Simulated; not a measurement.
# SbMnPd2, r2SCAN: a self-consistent calculation at fixed positions

Program: an electronic-structure code (development build), plane waves with its own PAW datasets. The cell is strained, with displaced atoms. It was generated, and needn't be a real material.

## Input

Lengths are in Å, energies in eV and positions fractional. Keys for the starting density, mixing and convergence are left out.

```yaml
crystal:
  lattice:
    - [-0.041784, 3.180241, 3.179776]
    - [3.189153, -0.050356, 3.188347]
    - [3.223401, 3.22306, -0.084603]
  atoms:
    - { symbol: Sb, position: [0.008348, 0.991123, 0.999518] }
    - { symbol: Mn, position: [0.502688, 0.491924, 0.491561] }
    - { symbol: Pd, position: [0.250998, 0.241817, 0.260647] }
    - { symbol: Pd, position: [0.745991, 0.75326, 0.751315] }
kpoints:
  mp_grid: { grid: [5, 5, 5], shift: [0.5, 0.5, 0.0] }
magnetization:
  spin_polarized: false
scf:
  occupations: { method: fermi_dirac, width: 0.0231 }
  lower_state_search: "off"
hamiltonian:
  pseudopotentials: { kind: paw }
  xc: r2scan
basis:
  ecutwfc: 500
```

## Result

- Free energy: -24373.0212 eV per cell, -6093.2553 eV per atom (its zero depends on the PAW datasets)
- Energy extrapolated to zero smearing: -24373.0164 eV per cell
- Valence electrons: 66
- k-points at the start of the run: 63
- Spin: not polarised

Electrons near each atom are the smooth valence density's integral over a sphere (radii in Å: Sb 1.40, Mn 1.40, Pd 1.40). The spheres may overlap, only waves up to 11 Å⁻¹ are summed, and the values aren't ionic charges.

| Atom | Electrons |
|---|---|
| Sb 1 | 13.13 |
| Mn 2 | 14.19 |
| Pd 3 | 17.38 |
| Pd 4 | 17.38 |

Long-wave Fourier components of the smooth valence density, as the integral over the cell of the density times exp(-iG·r), in electrons:

| h k l | d, Å | Re | Im |
|---|---|---|---|
| 0 0 1 | 3.788 | -2.08 | -0.56 |
| 0 1 0 | 3.735 | -0.35 | 0.00 |
| 1 0 0 | 3.722 | -1.76 | -0.35 |
| 1 1 1 | 3.658 | -1.05 | -0.95 |
| 0 1 1 | 3.227 | -4.53 | 2.25 |
| 1 0 1 | 3.226 | -4.44 | 0.63 |
| 1 1 0 | 3.225 | -4.45 | -0.22 |
| 0 1 -1 | 2.314 | 33.5 | 1.30 |
| 1 0 -1 | 2.308 | 33.4 | -0.13 |
| 1 -1 0 | 2.284 | 33.0 | -1.41 |
| 1 1 2 | 2.278 | 32.8 | 0.36 |
| 1 2 1 | 2.254 | 32.5 | 1.61 |
| 2 1 1 | 2.248 | 32.4 | 0.23 |
| 1 1 -1 | 1.973 | -0.98 | 0.19 |

This state isn't known to be the ground state. Spin polarisation was switched off, and a magnetic state may lie much lower.
